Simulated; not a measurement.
# Tm4Lu2Eu4, a composed functional: a self-consistent calculation at fixed positions

Program: an electronic-structure code (development build), plane waves with its own PAW datasets. The cell is a known structure type with other elements put in, at an estimated volume. It was generated, and needn't be a real material.

## Input

Lengths are in Å, energies in eV and positions fractional. Keys for the starting density, mixing and convergence are left out.

```yaml
crystal:
  lattice:
    - [8.445819, 0.0, 0.0]
    - [0.0, 8.445819, 0.0]
    - [0.0, 0.0, 3.936652]
  atoms:
    - { symbol: Tm, position: [0.1716, 0.6716, 0.5] }
    - { symbol: Tm, position: [0.3284, 0.1716, 0.5] }
    - { symbol: Tm, position: [0.8284, 0.3284, 0.5] }
    - { symbol: Tm, position: [0.6716, 0.8284, 0.5] }
    - { symbol: Lu, position: [0.0, 0.0, 0.0] }
    - { symbol: Lu, position: [0.5, 0.5, 0.0] }
    - { symbol: Eu, position: [0.3706, 0.8706, 0.0] }
    - { symbol: Eu, position: [0.1294, 0.3706, 0.0] }
    - { symbol: Eu, position: [0.6294, 0.1294, 0.0] }
    - { symbol: Eu, position: [0.8706, 0.6294, 0.0] }
kpoints:
  mp_grid: { grid: [2, 2, 5], shift: [0.5, 0.5, 0.5] }
magnetization:
  spin_polarized: false
scf:
  occupations: { method: fermi_dirac }
hamiltonian:
  pseudopotentials: { kind: paw }
  xc: { exchange: r2scan, correlation: pbesol }
basis:
  ecutwfc: 500
```

## Result

- Free energy: -116376.8910 eV per cell, -11637.6891 eV per atom (its zero depends on the PAW datasets)
- Energy extrapolated to zero smearing: -116376.2113 eV per cell
- Valence electrons: 210
- k-points at the start of the run: 10 (the crystal's symmetry wasn't imposed)
- Spin: not polarised

Electrons near each atom are the smooth valence density's integral over a sphere (radii in Å: Tm 1.40, Lu 1.40, Eu 1.40). The spheres may overlap, only waves up to 11 Å⁻¹ are summed, and the values aren't ionic charges.

| Atom | Electrons |
|---|---|
| Tm 1 | 20.95 |
| Tm 2 | 20.95 |
| Tm 3 | 20.95 |
| Tm 4 | 20.95 |
| Lu 5 | 22.82 |
| Lu 6 | 22.82 |
| Eu 7 | 14.94 |
| Eu 8 | 14.94 |
| Eu 9 | 14.94 |
| Eu 10 | 14.94 |

Long-wave Fourier components of the smooth valence density, as its integral over the cell times exp(-iG·r), in electrons:

| h k l | d, Å | Re | Im |
|---|---|---|---|
| 1 1 0 | 5.972 | -0.83 | 0.00 |
| 1 -1 0 | 5.972 | -0.83 | 0.00 |
| 0 2 0 | 4.223 | -3.29 | 0.00 |
| 2 0 0 | 4.223 | -3.29 | 0.00 |
| 0 0 1 | 3.937 | 14.2 | 0.00 |
| 1 2 0 | 3.777 | -18.8 | 0.00 |
| 1 -2 0 | 3.777 | 18.8 | 0.00 |
| 2 1 0 | 3.777 | 18.8 | 0.00 |
| 2 -1 0 | 3.777 | -18.8 | 0.00 |
| 0 1 1 | 3.568 | 0.03 | 0.00 |
| 0 1 -1 | 3.568 | -0.03 | 0.00 |
| 1 1 1 | 3.287 | 31.3 | 0.00 |
| 1 1 -1 | 3.287 | 31.3 | 0.00 |
| 1 -1 1 | 3.287 | 31.3 | 0.00 |

This state isn't known to be the ground state.
